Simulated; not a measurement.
# Cd2Pd2, r2SCAN: a self-consistent calculation at fixed positions

Program: an electronic-structure code (development build), plane waves with its own PAW datasets. The cell is a known structure type with other elements put in, at an estimated volume. It was generated, and needn't be a real material.

## Input

Lengths are in Å, energies in eV and positions fractional. Keys for the starting density, mixing and convergence are left out.

```yaml
crystal:
  lattice:
    - [4.517415, 0.0, 0.0]
    - [0.0, 4.517415, 0.0]
    - [0.0, 0.0, 3.686651]
  atoms:
    - { symbol: Cd, position: [0.0, 0.5, 0.5] }
    - { symbol: Cd, position: [0.5, 0.0, 0.5] }
    - { symbol: Pd, position: [0.0, 0.0, 0.0] }
    - { symbol: Pd, position: [0.5, 0.5, 0.0] }
kpoints:
  mp_grid: { grid: [4, 4, 5], shift: [0.0, 0.0, 0.5] }
magnetization:
  spin_polarized: false
scf:
  occupations: { method: fermi_dirac }
  lower_state_search: "off"
hamiltonian:
  pseudopotentials: { kind: paw }
  xc: r2scan
basis:
  ecutwfc: 500
```

## Result

- Free energy: -30509.4544 eV per cell, -7627.3636 eV per atom (its zero depends on the PAW datasets)
- Energy extrapolated to zero smearing: -30509.4306 eV per cell
- Valence electrons: 76
- k-points at the start of the run: 18
- Spin: not polarised

Electrons near each atom are the smooth valence density's integral over a sphere (radii in Å: Cd 1.40, Pd 1.40). The spheres may overlap, only waves up to 11 Å⁻¹ are summed, and the values aren't ionic charges.

| Atom | Electrons |
|---|---|
| Cd 1 | 18.74 |
| Cd 2 | 18.74 |
| Pd 3 | 17.18 |
| Pd 4 | 17.18 |

Long-wave Fourier components of the smooth valence density, as its integral over the cell times exp(-iG·r), in electrons:

| h k l | d, Å | Re | Im |
|---|---|---|---|
| 0 0 1 | 3.687 | -3.44 | 0.00 |
| 1 1 0 | 3.194 | -3.51 | 0.00 |
| 1 -1 0 | 3.194 | -3.51 | 0.00 |
| 1 1 1 | 2.414 | 41.6 | 0.00 |
| 1 1 -1 | 2.414 | 41.6 | 0.00 |
| 1 -1 1 | 2.414 | 41.6 | 0.00 |
| 1 -1 -1 | 2.414 | 41.6 | 0.00 |
| 0 2 0 | 2.259 | 38.8 | 0.00 |
| 2 0 0 | 2.259 | 38.8 | 0.00 |
| 0 2 1 | 1.926 | -3.64 | 0.00 |
| 0 2 -1 | 1.926 | -3.64 | 0.00 |
| 2 0 1 | 1.926 | -3.64 | 0.00 |
| 2 0 -1 | 1.926 | -3.64 | 0.00 |
| 0 0 2 | 1.843 | 29.6 | 0.00 |

This state isn't known to be the ground state.
